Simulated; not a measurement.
# Ti6Si2C4, PBE: a self-consistent calculation at fixed positions

Program: an electronic-structure code (development build), plane waves with its own PAW datasets. The cell matches entry 9009647 of the Crystallography Open Database, at 1.017 times its volume per atom.

## Input

Lengths are in Å, energies in eV and positions fractional. Keys for the starting density, mixing and convergence are left out.

```yaml
crystal:
  lattice:
    - [1.537402, 2.662855, 0.0]
    - [-1.537402, 2.662855, 0.0]
    - [0.0, 0.0, 17.723236]
  atoms:
    - { symbol: Ti, position: [0.0, 0.0, 0.0] }
    - { symbol: Ti, position: [0.0, 0.0, 0.5] }
    - { symbol: Ti, position: [0.66667, 0.66666, 0.1355] }
    - { symbol: Ti, position: [0.33334, 0.33333, 0.6355] }
    - { symbol: Ti, position: [0.66667, 0.66666, 0.3645] }
    - { symbol: Ti, position: [0.33333, 0.33333, 0.8645] }
    - { symbol: Si, position: [0.0, 0.0, 0.25] }
    - { symbol: Si, position: [0.0, 0.0, 0.75] }
    - { symbol: C, position: [0.33333, 0.33334, 0.0722] }
    - { symbol: C, position: [0.66666, 0.66667, 0.5722] }
    - { symbol: C, position: [0.33333, 0.33334, 0.4278] }
    - { symbol: C, position: [0.66667, 0.66667, 0.9278] }
kpoints:
  mp_grid: { grid: [7, 7, 1], shift: [0.0, 0.0, 0.5] }
magnetization:
  spin_polarized: false
scf:
  occupations: { method: fermi_dirac }
  lower_state_search: "off"
hamiltonian:
  pseudopotentials: { kind: paw }
  xc: pbe
basis:
  ecutwfc: 420
```

## Result

- Free energy: -17283.4107 eV per cell, -1440.2842 eV per atom (its zero depends on the PAW datasets)
- Energy extrapolated to zero smearing: -17283.3056 eV per cell
- Valence electrons: 96
- k-points at the start of the run: 8
- Spin: not polarised

Electrons near each atom are the smooth valence density's integral over a sphere (radii in Å: Ti 1.40, Si 1.40, C 1.06). The spheres may overlap, only waves up to 11 Å⁻¹ are summed, and the values aren't ionic charges.

| Atom | Electrons |
|---|---|
| Ti 1 | 11.48 |
| Ti 2 | 11.48 |
| Ti 3 | 11.38 |
| Ti 4 | 11.38 |
| Ti 5 | 11.38 |
| Ti 6 | 11.38 |
| Si 7 | 3.33 |
| Si 8 | 3.33 |
| C 9 | 3.97 |
| C 10 | 3.97 |
| C 11 | 3.97 |
| C 12 | 3.97 |

Long-wave Fourier components of the smooth valence density, as its integral over the cell times exp(-iG·r), in electrons:

| h k l | d, Å | Re | Im |
|---|---|---|---|
| 0 0 2 | 8.862 | 18.9 | 0.00 |
| 0 0 4 | 4.431 | -16.0 | 0.00 |
| 0 0 6 | 2.954 | 14.8 | 0.00 |
| 1 1 0 | 2.663 | -2.73 | 0.00 |
| 0 1 0 | 2.663 | -2.73 | 0.00 |
| 1 0 0 | 2.663 | -2.73 | 0.00 |
| 1 1 1 | 2.633 | -13.8 | 0.00 |
| 1 1 -1 | 2.633 | 13.8 | 0.00 |
| 0 1 1 | 2.633 | 13.8 | 0.00 |
| 0 1 -1 | 2.633 | -13.8 | 0.00 |
| 1 0 1 | 2.633 | 13.8 | 0.00 |
| 1 0 -1 | 2.633 | -13.8 | 0.00 |
| 1 1 2 | 2.550 | 10.6 | 0.00 |
| 1 1 -2 | 2.550 | 10.6 | 0.00 |

This state isn't known to be the ground state.
